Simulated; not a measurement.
# TaSe2, r2SCAN: a self-consistent calculation at fixed positions

Program: an electronic-structure code (development build), plane waves with its own PAW datasets. The cell is a known structure type with other elements put in, at an estimated volume. It was generated, and needn't be a real material.

## Input

Lengths are in Å, energies in eV and positions fractional. Keys for the starting density, mixing and convergence are left out.

```yaml
crystal:
  lattice:
    - [1.88565, 3.266036, 0.0]
    - [-1.88565, 3.266036, 0.0]
    - [0.0, 0.0, 6.148469]
  atoms:
    - { symbol: Ta, position: [0.0, 0.0, 0.0] }
    - { symbol: Se, position: [0.3333, 0.3334, 0.25] }
    - { symbol: Se, position: [0.6667, 0.6666, 0.75] }
kpoints:
  mp_grid: { grid: [6, 6, 3], shift: [0.0, 0.0, 0.0] }
magnetization:
  spin_polarized: false
scf:
  occupations: { method: gaussian, width: 0.0468 }
  lower_state_search: "off"
hamiltonian:
  pseudopotentials: { kind: paw }
  xc: r2scan
basis:
  ecutwfc: 500
```

## Result

- Free energy: -20902.9825 eV per cell, -6967.6608 eV per atom (its zero depends on the PAW datasets)
- Energy extrapolated to zero smearing: -20902.9812 eV per cell
- Valence electrons: 45
- k-points at the start of the run: 34
- Spin: not polarised

Electrons near each atom are the smooth valence density's integral over a sphere (radii in Å: Ta 1.40, Se 1.40). The spheres may overlap, only waves up to 11 Å⁻¹ are summed, and the values aren't ionic charges.

| Atom | Electrons |
|---|---|
| Ta 1 | 10.94 |
| Se 2 | 15.14 |
| Se 3 | 15.14 |

Long-wave Fourier components of the smooth valence density, as its integral over the cell times exp(-iG·r), in electrons:

| h k l | d, Å | Re | Im |
|---|---|---|---|
| 0 0 1 | 6.149 | 10.6 | 0.00 |
| 0 1 0 | 3.266 | -4.38 | 0.00 |
| 1 0 0 | 3.266 | -4.37 | 0.00 |
| 1 1 0 | 3.266 | -4.37 | 0.00 |
| 0 0 2 | 3.074 | -15.5 | 0.00 |
| 0 1 1 | 2.884 | -12.2 | 0.00 |
| 0 1 -1 | 2.884 | 24.5 | 0.00 |
| 1 0 1 | 2.884 | -12.2 | 0.00 |
| 1 0 -1 | 2.884 | 24.5 | 0.00 |
| 1 1 1 | 2.884 | 24.5 | 0.00 |
| 1 1 -1 | 2.884 | -12.2 | 0.00 |
| 0 1 2 | 2.239 | 12.9 | 0.00 |
| 0 1 -2 | 2.239 | 13.0 | 0.00 |
| 1 0 2 | 2.239 | 12.8 | 0.00 |

This state isn't known to be the ground state.
